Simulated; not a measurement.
# Be2C, RPBE: a self-consistent calculation at fixed positions

Program: an electronic-structure code (development build), plane waves with its own PAW datasets. The cell is strained, with displaced atoms. It was generated, and needn't be a real material.

## Input

Lengths are in Å, energies in eV and positions fractional. Keys for the starting density, mixing and convergence are left out.

```yaml
crystal:
  lattice:
    - [0.010792, 2.14856, 2.175924]
    - [2.153892, 0.039061, 2.147655]
    - [2.176793, 2.143192, 0.01616]
  atoms:
    - { symbol: Be, position: [0.23739, 0.262899, 0.264941] }
    - { symbol: Be, position: [0.644319, 0.766849, 0.764918] }
    - { symbol: C, position: [0.985692, 0.01491, 0.966533] }
kpoints:
  mp_grid: { grid: [7, 7, 7], shift: [0.0, 0.5, 0.0] }
magnetization:
  spin_polarized: false
scf:
  occupations: { method: methfessel_paxton, width: 0.255 }
  lower_state_search: "off"
hamiltonian:
  pseudopotentials: { kind: paw }
  xc: rpbe
basis:
  ecutwfc: 420
```

## Result

- Free energy: -439.6646 eV per cell, -146.5549 eV per atom (its zero depends on the PAW datasets)
- Energy extrapolated to zero smearing: -439.6647 eV per cell
- Valence electrons: 8
- k-points at the start of the run: 172
- Spin: not polarised

Electrons near each atom are the smooth valence density's integral over a sphere (radii in Å: Be 1.31, C 1.06). The spheres may overlap, only waves up to 11 Å⁻¹ are summed, and the values aren't ionic charges.

| Atom | Electrons |
|---|---|
| Be 1 | 3.33 |
| Be 2 | 3.38 |
| C 3 | 4.25 |

Long-wave Fourier components of the smooth valence density, as its integral over the cell times exp(-iG·r), in electrons:

| h k l | d, Å | Re | Im |
|---|---|---|---|
| 1 1 1 | 2.504 | 2.21 | 0.46 |
| 1 0 0 | 2.487 | 1.78 | 0.05 |
| 0 0 1 | 2.479 | 1.95 | 0.44 |
| 0 1 0 | 2.444 | 1.94 | -0.18 |
| 0 1 1 | 2.160 | 1.15 | 0.30 |
| 1 1 0 | 2.153 | 1.20 | -0.14 |
| 1 0 1 | 2.126 | 1.11 | 0.35 |
| 1 0 -1 | 1.529 | 0.31 | -0.13 |
| 2 1 1 | 1.529 | 0.36 | 0.06 |
| 1 1 2 | 1.527 | 0.36 | 0.20 |
| 1 2 1 | 1.520 | 0.40 | 0.05 |
| 1 -1 0 | 1.503 | 0.27 | -0.01 |
| 0 1 -1 | 1.497 | 0.27 | -0.13 |
| 1 2 2 | 1.306 | 0.17 | 0.10 |

This state isn't known to be the ground state.
